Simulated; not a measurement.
# Sn6Gd2, PBE +U: a self-consistent calculation at fixed positions

Program: an electronic-structure code (development build), plane waves with its own PAW datasets. The cell matches entry 1523859 of the Crystallography Open Database, at 0.975 times its volume per atom.

## Input

Lengths are in Å, energies in eV and positions fractional. Keys for the starting density, mixing and convergence are left out.

```yaml
crystal:
  lattice:
    - [4.63055084, 0.0, 4.63055084]
    - [0.0, 4.63055084, 0.0]
    - [4.63055084, 0.0, -4.63055084]
  atoms:
    - { symbol: Sn, position: [0.25, 0.5, 0.75] }
    - { symbol: Sn, position: [0.75, 0.5, 0.25] }
    - { symbol: Sn, position: [0.0, 0.0, 0.5] }
    - { symbol: Sn, position: [0.5, 0.0, 0.0] }
    - { symbol: Sn, position: [0.25, 0.5, 0.25] }
    - { symbol: Sn, position: [0.75, 0.5, 0.75] }
    - { symbol: Gd, position: [0.0, 0.0, 0.0], spin: 7.0 }
    - { symbol: Gd, position: [0.5, 0.0, 0.5], spin: -7.0 }
kpoints:
  mp_grid: { grid: [3, 4, 3], shift: [0.5, 0.5, 0.5] }
magnetization:
  spin_polarized: true
scf:
  occupations: { method: fermi_dirac }
hamiltonian:
  pseudopotentials: { kind: paw }
  xc: pbe
  hubbard:
    projectors: all-electron-ortho-atomic
    sites: [{ species: Gd, l: f, u_eff: 6.96 }]
basis:
  ecutwfc: 420
```

## Result

- Free energy: -54812.6818 eV per cell, -6851.5852 eV per atom (its zero depends on the PAW datasets)
- Energy extrapolated to zero smearing: -54812.5912 eV per cell
- Valence electrons: 120
- k-points at the start of the run: 6
- Spin: collinear
- Total spin moment of the cell: about 0.0 μB

Electrons near each atom are the smooth valence density's integral over a sphere (radii in Å: Sn 1.40, Gd 1.40). The spheres may overlap, only waves up to 11 Å⁻¹ are summed, and the values aren't ionic charges. The spin moments are the program's own, from other spheres that don't overlap.

| Atom | Electrons | Spin moment, μB |
|---|---|---|
| Sn 1 | 12.27 | 0.00 |
| Sn 2 | 12.27 | 0.00 |
| Sn 3 | 12.27 | 0.00 |
| Sn 4 | 12.27 | 0.00 |
| Sn 5 | 12.27 | 0.00 |
| Sn 6 | 12.27 | 0.00 |
| Gd 7 | 15.74 | 7.17 |
| Gd 8 | 15.74 | -7.17 |

Long-wave Fourier components of the smooth valence density, as its integral over the cell times exp(-iG·r), in electrons:

| h k l | d, Å | Re | Im |
|---|---|---|---|
| 0 1 0 | 4.631 | 5.93 | 0.00 |
| 1 0 1 | 4.631 | 5.95 | 0.00 |
| 1 0 -1 | 4.631 | 5.95 | 0.00 |
| 0 0 2 | 3.274 | 4.60 | 0.00 |
| 1 1 1 | 3.274 | 4.62 | 0.00 |
| 1 1 -1 | 3.274 | 4.62 | 0.00 |
| 1 -1 1 | 3.274 | 4.62 | 0.00 |
| 1 -1 -1 | 3.274 | 4.62 | 0.00 |
| 2 0 0 | 3.274 | 4.60 | 0.00 |
| 0 1 2 | 2.673 | 62.4 | 0.00 |
| 0 1 -2 | 2.673 | 62.4 | 0.00 |
| 2 1 0 | 2.673 | 62.4 | 0.00 |
| 2 -1 0 | 2.673 | 62.4 | 0.00 |
| 0 2 0 | 2.315 | 53.2 | 0.00 |

This state isn't known to be the ground state.
